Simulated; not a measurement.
# Sn4Ir4B4, r2SCAN: a self-consistent calculation at fixed positions

Program: an electronic-structure code (development build), plane waves with its own PAW datasets. The cell is a known structure type with other elements put in, at an estimated volume. It was generated, and needn't be a real material.

## Input

Lengths are in Å, energies in eV and positions fractional. Keys for the starting density, mixing and convergence are left out.

```yaml
crystal:
  lattice:
    - [0.0, 5.13984702, 3.43405118]
    - [0.0, -5.13984702, 3.43405118]
    - [5.87651715, 0.0, -3.43405118]
  atoms:
    - { symbol: Sn, position: [0.5, 0.5, 0.0] }
    - { symbol: Sn, position: [0.0, 0.5, 0.5] }
    - { symbol: Sn, position: [0.0, 0.5, 0.0] }
    - { symbol: Sn, position: [0.0, 0.0, 0.5] }
    - { symbol: Ir, position: [0.50734, 0.25734, 0.51468] }
    - { symbol: Ir, position: [0.24266, 0.99266, 0.98532] }
    - { symbol: Ir, position: [0.49266, 0.74266, 0.48532] }
    - { symbol: Ir, position: [0.75734, 0.00734, 0.01468] }
    - { symbol: B, position: [0.198, 0.302, 0.25] }
    - { symbol: B, position: [0.552, 0.948, 0.25] }
    - { symbol: B, position: [0.802, 0.698, 0.75] }
    - { symbol: B, position: [0.448, 0.052, 0.75] }
kpoints:
  mp_grid: { grid: [4, 4, 3], shift: [0.5, 0.5, 0.0] }
magnetization:
  spin_polarized: false
scf:
  occupations: { method: fermi_dirac }
  lower_state_search: "off"
hamiltonian:
  pseudopotentials: { kind: paw }
  xc: r2scan
basis:
  ecutwfc: 500
```

## Result

- Free energy: -72570.8796 eV per cell, -6047.5733 eV per atom (its zero depends on the PAW datasets)
- Energy extrapolated to zero smearing: -72570.7943 eV per cell
- Valence electrons: 136
- k-points at the start of the run: 16
- Spin: not polarised

Electrons near each atom are the smooth valence density's integral over a sphere (radii in Å: Sn 1.40, Ir 1.40, B 1.15). The spheres may overlap, only waves up to 11 Å⁻¹ are summed, and the values aren't ionic charges.

| Atom | Electrons |
|---|---|
| Sn 1 | 12.18 |
| Sn 2 | 12.18 |
| Sn 3 | 12.18 |
| Sn 4 | 12.18 |
| Ir 5 | 15.88 |
| Ir 6 | 15.88 |
| Ir 7 | 15.88 |
| Ir 8 | 15.88 |
| B 9 | 2.55 |
| B 10 | 2.55 |
| B 11 | 2.55 |
| B 12 | 2.55 |

Long-wave Fourier components of the smooth valence density, as its integral over the cell times exp(-iG·r), in electrons:

| h k l | d, Å | Re | Im |
|---|---|---|---|
| 0 1 0 | 5.136 | 7.00 | 0.00 |
| 0 1 -1 | 5.136 | 7.00 | 0.00 |
| 1 0 0 | 5.136 | -7.00 | 0.00 |
| 1 0 -1 | 5.136 | 7.00 | 0.00 |
| 1 -1 1 | 3.869 | 8.91 | 0.00 |
| 1 -1 -1 | 3.869 | -8.91 | 0.00 |
| 0 1 1 | 3.231 | 5.02 | 0.00 |
| 0 1 -2 | 3.231 | 5.03 | 0.00 |
| 1 0 1 | 3.231 | 5.02 | 0.00 |
| 1 0 -2 | 3.231 | -5.03 | 0.00 |
| 1 -2 0 | 2.967 | 31.3 | 0.00 |
| 1 -2 1 | 2.967 | -31.3 | 0.00 |
| 2 -1 0 | 2.967 | -31.3 | 0.00 |
| 2 -1 -1 | 2.967 | -31.3 | 0.00 |

This state isn't known to be the ground state.
